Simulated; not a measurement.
# Hg2Rb2Y2Se6, PBE: a self-consistent calculation at fixed positions

Program: an electronic-structure code (development build), plane waves with its own PAW datasets. The cell is a known structure type with other elements put in, then strained and with its atoms displaced. It was generated, and needn't be a real material.

## Input

Lengths are in Å, energies in eV and positions fractional. Keys for the starting density, mixing and convergence are left out.

```yaml
crystal:
  lattice:
    - [4.163037, -0.005364, -0.003117]
    - [2.091579, -7.804942, -0.00691]
    - [0.008117, -0.007431, -10.781523]
  atoms:
    - { symbol: Hg, position: [0.449664, 0.095751, 0.747364] }
    - { symbol: Hg, position: [0.538232, 0.910378, 0.247537] }
    - { symbol: Rb, position: [0.738479, 0.516064, 0.752044] }
    - { symbol: Rb, position: [0.255794, 0.488249, 0.247973] }
    - { symbol: "Y", position: [0.000936, 0.999902, 0.996735] }
    - { symbol: "Y", position: [0.001719, 0.997399, 0.501649] }
    - { symbol: Se, position: [0.374956, 0.241197, 0.954634] }
    - { symbol: Se, position: [0.609062, 0.76429, 0.454241] }
    - { symbol: Se, position: [0.611806, 0.756478, 0.042768] }
    - { symbol: Se, position: [0.386405, 0.244919, 0.543936] }
    - { symbol: Se, position: [0.043918, 0.889549, 0.74894] }
    - { symbol: Se, position: [0.930638, 0.127762, 0.250999] }
kpoints:
  mp_grid: { grid: [5, 3, 2], shift: [0.0, 0.5, 0.5] }
magnetization:
  spin_polarized: false
scf:
  occupations: { method: fermi_dirac, width: 0.0451 }
  lower_state_search: "off"
hamiltonian:
  pseudopotentials: { kind: paw }
  xc: pbe
basis:
  ecutwfc: 420
```

## Result

- Free energy: -74687.5580 eV per cell, -6223.9632 eV per atom (its zero depends on the PAW datasets)
- Energy extrapolated to zero smearing: -74687.5580 eV per cell
- Valence electrons: 176
- k-points at the start of the run: 15
- Spin: not polarised

Electrons near each atom are the smooth valence density's integral over a sphere (radii in Å: Hg 1.40, Rb 1.40, Y 1.40, Se 1.40). The spheres may overlap, only waves up to 11 Å⁻¹ are summed, and the values aren't ionic charges.

| Atom | Electrons |
|---|---|
| Hg 1 | 18.81 |
| Hg 2 | 18.76 |
| Rb 3 | 7.43 |
| Rb 4 | 7.43 |
| Y 5 | 8.83 |
| Y 6 | 8.85 |
| Se 7 | 15.13 |
| Se 8 | 15.15 |
| Se 9 | 15.11 |
| Se 10 | 15.12 |
| Se 11 | 15.18 |
| Se 12 | 15.11 |

Long-wave Fourier components of the smooth valence density, as its integral over the cell times exp(-iG·r), in electrons:

| h k l | d, Å | Re | Im |
|---|---|---|---|
| 0 0 1 | 10.781 | 0.03 | 0.37 |
| 0 1 0 | 7.802 | 59.7 | -1.49 |
| 0 1 1 | 6.325 | 13.8 | 1.17 |
| 0 1 -1 | 6.317 | -15.2 | -0.45 |
| 0 0 2 | 5.391 | -11.0 | -0.27 |
| 0 1 2 | 4.438 | -16.7 | 1.40 |
| 0 1 -2 | 4.432 | -16.7 | 1.73 |
| 1 1 0 | 4.025 | -27.7 | -0.58 |
| 1 0 0 | 4.020 | -30.4 | -0.39 |
| 0 2 0 | 3.901 | -12.5 | 0.37 |
| 1 1 1 | 3.773 | -18.1 | -1.72 |
| 1 1 -1 | 3.768 | 16.7 | -1.00 |
| 1 0 1 | 3.768 | 15.7 | 0.96 |
| 1 0 -1 | 3.765 | -14.6 | -1.50 |

This state isn't known to be the ground state.
